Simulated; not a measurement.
# C4O8Rb4, revPBE: a self-consistent calculation at fixed positions

Program: an electronic-structure code (development build), plane waves with its own PAW datasets. The cell matches entry 4313231 of the Crystallography Open Database, at 0.989 times its volume per atom.

## Input

Lengths are in Å, energies in eV and positions fractional. Keys for the starting density, mixing and convergence are left out.

```yaml
crystal:
  lattice:
    - [11.245367, 0.0, 0.0]
    - [0.0, 6.270993, 0.0]
    - [0.0, 0.0, 3.60843]
  atoms:
    - { symbol: C, position: [0.44022, 0.0632, 0.0] }
    - { symbol: C, position: [0.55978, 0.9368, 0.0] }
    - { symbol: C, position: [0.94022, 0.4368, 0.0] }
    - { symbol: C, position: [0.05978, 0.5632, 0.0] }
    - { symbol: O, position: [0.45168, 0.2584, 0.0] }
    - { symbol: O, position: [0.54832, 0.7416, 0.0] }
    - { symbol: O, position: [0.95168, 0.2416, 0.0] }
    - { symbol: O, position: [0.04832, 0.7584, 0.0] }
    - { symbol: O, position: [0.34863, 0.97059, 0.0] }
    - { symbol: O, position: [0.65137, 0.02941, 0.0] }
    - { symbol: O, position: [0.84863, 0.52941, 0.0] }
    - { symbol: O, position: [0.15137, 0.47059, 0.0] }
    - { symbol: Rb, position: [0.3472, 0.59303, 0.5] }
    - { symbol: Rb, position: [0.6528, 0.40697, 0.5] }
    - { symbol: Rb, position: [0.8472, 0.90697, 0.5] }
    - { symbol: Rb, position: [0.1528, 0.09303, 0.5] }
kpoints:
  mp_grid: { grid: [2, 3, 5], shift: [0.5, 0.0, 0.0] }
magnetization:
  spin_polarized: false
scf:
  occupations: { method: fermi_dirac }
  lower_state_search: "off"
hamiltonian:
  pseudopotentials: { kind: paw }
  xc: revpbe
basis:
  ecutwfc: 420
```

## Result

- Free energy: -18649.5208 eV per cell, -1165.5951 eV per atom (its zero depends on the PAW datasets)
- Energy extrapolated to zero smearing: -18649.5208 eV per cell
- Valence electrons: 100
- k-points at the start of the run: 6
- Spin: not polarised

Electrons near each atom are the smooth valence density's integral over a sphere (radii in Å: C 1.06, O 0.95, Rb 1.40). The spheres may overlap, only waves up to 11 Å⁻¹ are summed, and the values aren't ionic charges.

| Atom | Electrons |
|---|---|
| C 1 | 6.11 |
| C 2 | 6.11 |
| C 3 | 6.11 |
| C 4 | 6.11 |
| O 5 | 6.02 |
| O 6 | 6.02 |
| O 7 | 6.02 |
| O 8 | 6.02 |
| O 9 | 6.11 |
| O 10 | 6.11 |
| O 11 | 6.11 |
| O 12 | 6.11 |
| Rb 13 | 7.49 |
| Rb 14 | 7.49 |
| Rb 15 | 7.49 |
| Rb 16 | 7.49 |

Long-wave Fourier components of the smooth valence density, as its integral over the cell times exp(-iG·r), in electrons:

| h k l | d, Å | Re | Im |
|---|---|---|---|
| 2 0 0 | 5.623 | 11.2 | 0.00 |
| 1 1 0 | 5.477 | -9.45 | 0.00 |
| 1 -1 0 | 5.477 | -9.45 | 0.00 |
| 2 1 0 | 4.186 | -0.91 | 0.00 |
| 2 -1 0 | 4.186 | 0.91 | 0.00 |
| 0 0 1 | 3.608 | 29.9 | 0.00 |
| 0 2 0 | 3.135 | 11.8 | 0.00 |
| 2 0 1 | 3.037 | 21.2 | 0.00 |
| 2 0 -1 | 3.037 | 21.2 | 0.00 |
| 1 2 0 | 3.020 | -8.88 | 0.00 |
| 1 -2 0 | 3.020 | 8.88 | 0.00 |
| 1 1 1 | 3.013 | -24.9 | 0.00 |
| 1 1 -1 | 3.013 | -24.9 | 0.00 |
| 1 -1 1 | 3.013 | -24.9 | 0.00 |

This state isn't known to be the ground state.
